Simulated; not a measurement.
# Sr2F2Cl2, PBE: a self-consistent calculation at fixed positions

Program: an electronic-structure code (development build), plane waves with its own PAW datasets. The cell is a known structure type with other elements put in, then strained and with its atoms displaced. It was generated, and needn't be a real material.

## Input

Lengths are in Å, energies in eV and positions fractional. Keys for the starting density, mixing and convergence are left out.

```yaml
crystal:
  lattice:
    - [4.256403, 0.011531, 0.004161]
    - [0.011531, 4.269565, 0.042453]
    - [0.006842, 0.069805, 6.973169]
  atoms:
    - { symbol: Sr, position: [0.241715, 0.306461, 0.216991] }
    - { symbol: Sr, position: [0.731827, 0.734715, 0.811112] }
    - { symbol: F, position: [0.715117, 0.254367, 0.992654] }
    - { symbol: F, position: [0.287922, 0.720105, 0.003336] }
    - { symbol: Cl, position: [0.27402, 0.233445, 0.666113] }
    - { symbol: Cl, position: [0.752098, 0.792274, 0.340731] }
kpoints:
  mp_grid: { grid: [4, 4, 3], shift: [0.0, 0.5, 0.0] }
magnetization:
  spin_polarized: false
scf:
  occupations: { method: fermi_dirac }
  lower_state_search: "off"
hamiltonian:
  pseudopotentials: { kind: paw }
  xc: pbe
basis:
  ecutwfc: 420
```

## Result

- Free energy: -10877.6521 eV per cell, -1812.9420 eV per atom (its zero depends on the PAW datasets)
- Energy extrapolated to zero smearing: -10877.6521 eV per cell
- Valence electrons: 48
- k-points at the start of the run: 24
- Spin: not polarised

Electrons near each atom are the smooth valence density's integral over a sphere (radii in Å: Sr 1.40, F 0.96, Cl 1.28). The spheres may overlap, only waves up to 11 Å⁻¹ are summed, and the values aren't ionic charges.

| Atom | Electrons |
|---|---|
| Sr 1 | 7.99 |
| Sr 2 | 8.02 |
| F 3 | 6.71 |
| F 4 | 6.73 |
| Cl 5 | 6.24 |
| Cl 6 | 6.24 |

Long-wave Fourier components of the smooth valence density, as its integral over the cell times exp(-iG·r), in electrons:

| h k l | d, Å | Re | Im |
|---|---|---|---|
| 0 0 1 | 6.972 | 11.8 | -0.08 |
| 0 1 0 | 4.269 | -2.33 | 0.10 |
| 1 0 0 | 4.256 | -3.98 | 0.06 |
| 0 1 1 | 3.673 | -5.32 | 1.70 |
| 1 0 1 | 3.636 | -6.15 | -0.76 |
| 1 0 -1 | 3.630 | 0.89 | 2.35 |
| 0 1 -1 | 3.609 | -0.30 | -0.01 |
| 0 0 2 | 3.486 | -0.89 | 2.05 |
| 1 1 0 | 3.022 | -5.08 | 2.37 |
| 1 -1 0 | 3.006 | 5.41 | 2.86 |
| 1 1 1 | 2.789 | 14.0 | 0.21 |
| 1 -1 -1 | 2.773 | -13.8 | 1.22 |
| 1 1 -1 | 2.757 | 8.75 | 0.07 |
| 1 -1 1 | 2.748 | -7.73 | 1.30 |

This state isn't known to be the ground state.
